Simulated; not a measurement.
# Te4I2Au2, r2SCAN: a self-consistent calculation at fixed positions

Program: an electronic-structure code (development build), plane waves with its own PAW datasets. The cell is a crystal's, with a point defect. It was generated, and needn't be a real material.

## Input

Lengths are in Å, energies in eV and positions fractional. Keys for the starting density, mixing and convergence are left out.

```yaml
crystal:
  lattice:
    - [4.137603, -0.016634, -0.106573]
    - [-0.051588, 13.156641, 0.131502]
    - [-0.124571, 0.049563, 4.880861]
  atoms:
    - { symbol: Te, position: [0.468273, 0.066565, 0.183777] }
    - { symbol: Te, position: [0.496491, 0.398303, 0.12812] }
    - { symbol: Te, position: [0.478628, 0.919587, 0.836918] }
    - { symbol: I, position: [0.502799, 0.587703, 0.790991] }
    - { symbol: Au, position: [0.926008, 0.992217, 0.519732] }
    - { symbol: Au, position: [0.029731, 0.501423, 0.476657] }
    - { symbol: I, position: [0.047969, 0.23888, 0.758446] }
    - { symbol: Te, position: [0.040281, 0.756661, 0.266926] }
kpoints:
  mp_grid: { grid: [4, 2, 4], shift: [0.0, 0.5, 0.5] }
magnetization:
  spin_polarized: false
scf:
  occupations: { method: fermi_dirac }
  lower_state_search: "off"
hamiltonian:
  pseudopotentials: { kind: paw }
  xc: r2scan
basis:
  ecutwfc: 500
```

## Result

- Free energy: -69360.3010 eV per cell, -8670.0376 eV per atom (its zero depends on the PAW datasets)
- Energy extrapolated to zero smearing: -69360.2075 eV per cell
- Valence electrons: 136
- k-points at the start of the run: 16
- Spin: not polarised

Electrons near each atom are the smooth valence density's integral over a sphere (radii in Å: Te 1.40, I 1.40, Au 1.40). The spheres may overlap, only waves up to 11 Å⁻¹ are summed, and the values aren't ionic charges.

| Atom | Electrons |
|---|---|
| Te 1 | 14.10 |
| Te 2 | 13.85 |
| Te 3 | 14.07 |
| I 4 | 14.98 |
| Au 5 | 17.87 |
| Au 6 | 17.71 |
| I 7 | 15.02 |
| Te 8 | 13.89 |

Long-wave Fourier components of the smooth valence density, as its integral over the cell times exp(-iG·r), in electrons:

| h k l | d, Å | Re | Im |
|---|---|---|---|
| 0 1 0 | 13.154 | 2.99 | 0.70 |
| 0 2 0 | 6.577 | 32.5 | 1.96 |
| 0 0 1 | 4.875 | -7.73 | 3.82 |
| 0 1 1 | 4.601 | 4.39 | -5.43 |
| 0 1 -1 | 4.542 | -3.53 | -4.81 |
| 0 3 0 | 4.385 | 5.12 | 5.39 |
| 1 0 0 | 4.133 | 3.72 | -6.77 |
| 0 2 1 | 3.954 | -12.8 | 4.87 |
| 1 -1 0 | 3.951 | 0.94 | 5.73 |
| 1 1 0 | 3.935 | -2.01 | 4.81 |
| 0 2 -1 | 3.880 | -22.3 | 5.00 |
| 1 -2 0 | 3.511 | -16.1 | 8.17 |
| 1 2 0 | 3.489 | -17.7 | 6.44 |
| 0 3 1 | 3.293 | -51.1 | -4.57 |

This state isn't known to be the ground state.
